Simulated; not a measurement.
# NaRh5, r2SCAN: a self-consistent calculation at fixed positions

Program: an electronic-structure code (development build), plane waves with its own PAW datasets. The cell is a known structure type with other elements put in, at an estimated volume. It was generated, and needn't be a real material.

## Input

Lengths are in Å, energies in eV and positions fractional. Keys for the starting density, mixing and convergence are left out.

```yaml
crystal:
  lattice:
    - [5.057626, 0.0, 0.0]
    - [-2.528813, 4.380034, 0.0]
    - [0.0, 0.0, 4.085241]
  atoms:
    - { symbol: Na, position: [0.0, 0.0, 0.0] }
    - { symbol: Rh, position: [0.3333, 0.6667, 0.0] }
    - { symbol: Rh, position: [0.6666, 0.3333, 0.0] }
    - { symbol: Rh, position: [0.5, 0.0, 0.5] }
    - { symbol: Rh, position: [0.5, 0.5, 0.5] }
    - { symbol: Rh, position: [0.0, 0.5, 0.5] }
kpoints:
  mp_grid: { grid: [4, 4, 5], shift: [0.0, 0.0, 0.0] }
magnetization:
  spin_polarized: false
scf:
  occupations: { method: fermi_dirac, width: 0.0259 }
  lower_state_search: "off"
hamiltonian:
  pseudopotentials: { kind: paw }
  xc: r2scan
basis:
  ecutwfc: 500
```

## Result

- Free energy: -33562.6270 eV per cell, -5593.7712 eV per atom (its zero depends on the PAW datasets)
- Energy extrapolated to zero smearing: -33562.6180 eV per cell
- Valence electrons: 94
- k-points at the start of the run: 21
- Spin: not polarised

Electrons near each atom are the smooth valence density's integral over a sphere (radii in Å: Na 1.40, Rh 1.40). The spheres may overlap, only waves up to 11 Å⁻¹ are summed, and the values aren't ionic charges.

| Atom | Electrons |
|---|---|
| Na 1 | 8.46 |
| Rh 2 | 16.59 |
| Rh 3 | 16.59 |
| Rh 4 | 16.69 |
| Rh 5 | 16.69 |
| Rh 6 | 16.69 |

Long-wave Fourier components of the smooth valence density, as its integral over the cell times exp(-iG·r), in electrons:

| h k l | d, Å | Re | Im |
|---|---|---|---|
| 0 1 0 | 4.380 | -19.3 | 0.00 |
| 1 0 0 | 4.380 | -19.3 | 0.00 |
| 1 -1 0 | 4.380 | -19.3 | 0.00 |
| 0 0 1 | 4.085 | -5.58 | 0.00 |
| 0 1 1 | 2.987 | 6.58 | 0.00 |
| 0 1 -1 | 2.987 | 6.58 | 0.00 |
| 1 0 1 | 2.987 | 6.57 | 0.00 |
| 1 0 -1 | 2.987 | 6.57 | 0.00 |
| 1 -1 1 | 2.987 | 6.57 | 0.00 |
| 1 -1 -1 | 2.987 | 6.57 | 0.00 |
| 1 1 0 | 2.529 | 15.1 | 0.01 |
| 1 -2 0 | 2.529 | 15.1 | 0.01 |
| 2 -1 0 | 2.529 | 15.1 | 0.01 |
| 0 2 0 | 2.190 | 20.9 | 0.00 |

This state isn't known to be the ground state.
